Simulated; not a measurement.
# KTe2LaH6FeMg2, r2SCAN: a self-consistent calculation at fixed positions

Program: an electronic-structure code (development build), plane waves with its own PAW datasets. The cell is a stack of two films. It was generated, and needn't be a real material.

## Input

Lengths are in Å, energies in eV and positions fractional. Keys for the starting density, mixing and convergence are left out.

```yaml
crystal:
  lattice:
    - [4.598209, 0.032995, 0.00391]
    - [2.270528, -3.925028, -0.003161]
    - [0.010778, 0.016285, 12.466709]
  atoms:
    - { symbol: K, position: [0.554394, 0.028811, 0.101847] }
    - { symbol: Te, position: [0.292221, 0.674727, 0.277666] }
    - { symbol: Te, position: [0.575656, 0.028043, 0.559696] }
    - { symbol: La, position: [0.901789, 0.402265, 0.418944] }
    - { symbol: H, position: [0.332544, 0.527635, 0.761993] }
    - { symbol: H, position: [0.515449, 0.16794, 0.871633] }
    - { symbol: H, position: [0.014404, 0.144445, 0.87969] }
    - { symbol: H, position: [0.91582, 0.400632, 0.745127] }
    - { symbol: H, position: [0.994734, 0.669901, 0.880933] }
    - { symbol: H, position: [0.28472, 0.031562, 0.752435] }
    - { symbol: Fe, position: [0.241441, 0.318198, 0.809649] }
    - { symbol: Mg, position: [0.500318, 0.70151, 0.897792] }
    - { symbol: Mg, position: [0.858965, 0.001023, 0.755244] }
kpoints:
  mp_grid: { grid: [5, 5, 2], shift: [0.0, 0.0, 0.5] }
magnetization:
  spin_polarized: false
scf:
  occupations: { method: methfessel_paxton, width: 0.0697 }
  lower_state_search: "off"
hamiltonian:
  pseudopotentials: { kind: paw }
  xc: r2scan
total_charge: 1
basis:
  ecutwfc: 500
```

## Result

- Free energy: -30242.5341 eV per cell, -2326.3488 eV per atom (its zero depends on the PAW datasets)
- Energy extrapolated to zero smearing: -30242.5339 eV per cell
- Valence electrons: 93
- k-points at the start of the run: 25
- Spin: not polarised

Electrons near each atom are the smooth valence density's integral over a sphere (radii in Å: K 1.40, Te 1.40, La 1.40, H 0.66, Fe 1.40, Mg 1.40). The spheres may overlap, only waves up to 11 Å⁻¹ are summed, and the values aren't ionic charges.

| Atom | Electrons |
|---|---|
| K 1 | 7.82 |
| Te 2 | 14.23 |
| Te 3 | 14.18 |
| La 4 | 8.11 |
| H 5 | 0.83 |
| H 6 | 0.85 |
| H 7 | 0.65 |
| H 8 | 0.69 |
| H 9 | 0.67 |
| H 10 | 0.78 |
| Fe 11 | 17.15 |
| Mg 12 | 8.77 |
| Mg 13 | 9.09 |

Long-wave Fourier components of the smooth valence density, as its integral over the cell times exp(-iG·r), in electrons:

| h k l | d, Å | Re | Im |
|---|---|---|---|
| 0 0 1 | 12.467 | -3.22 | 15.4 |
| 0 0 2 | 6.233 | -16.5 | 17.1 |
| 0 0 3 | 4.156 | -19.3 | 2.37 |
| 1 0 0 | 3.997 | -15.7 | -8.62 |
| 1 1 0 | 3.947 | -10.4 | 10.5 |
| 0 1 0 | 3.941 | 7.32 | -1.84 |
| 1 0 1 | 3.809 | -6.65 | -6.79 |
| 1 0 -1 | 3.803 | -0.87 | -10.7 |
| 1 1 1 | 3.763 | -5.39 | -18.4 |
| 1 1 -1 | 3.763 | 7.80 | 12.2 |
| 0 1 -1 | 3.761 | -19.8 | -5.77 |
| 0 1 1 | 3.755 | 12.0 | 11.8 |
| 1 0 2 | 3.369 | 3.42 | 26.8 |
| 1 0 -2 | 3.360 | -24.9 | 11.0 |

This state isn't known to be the ground state.
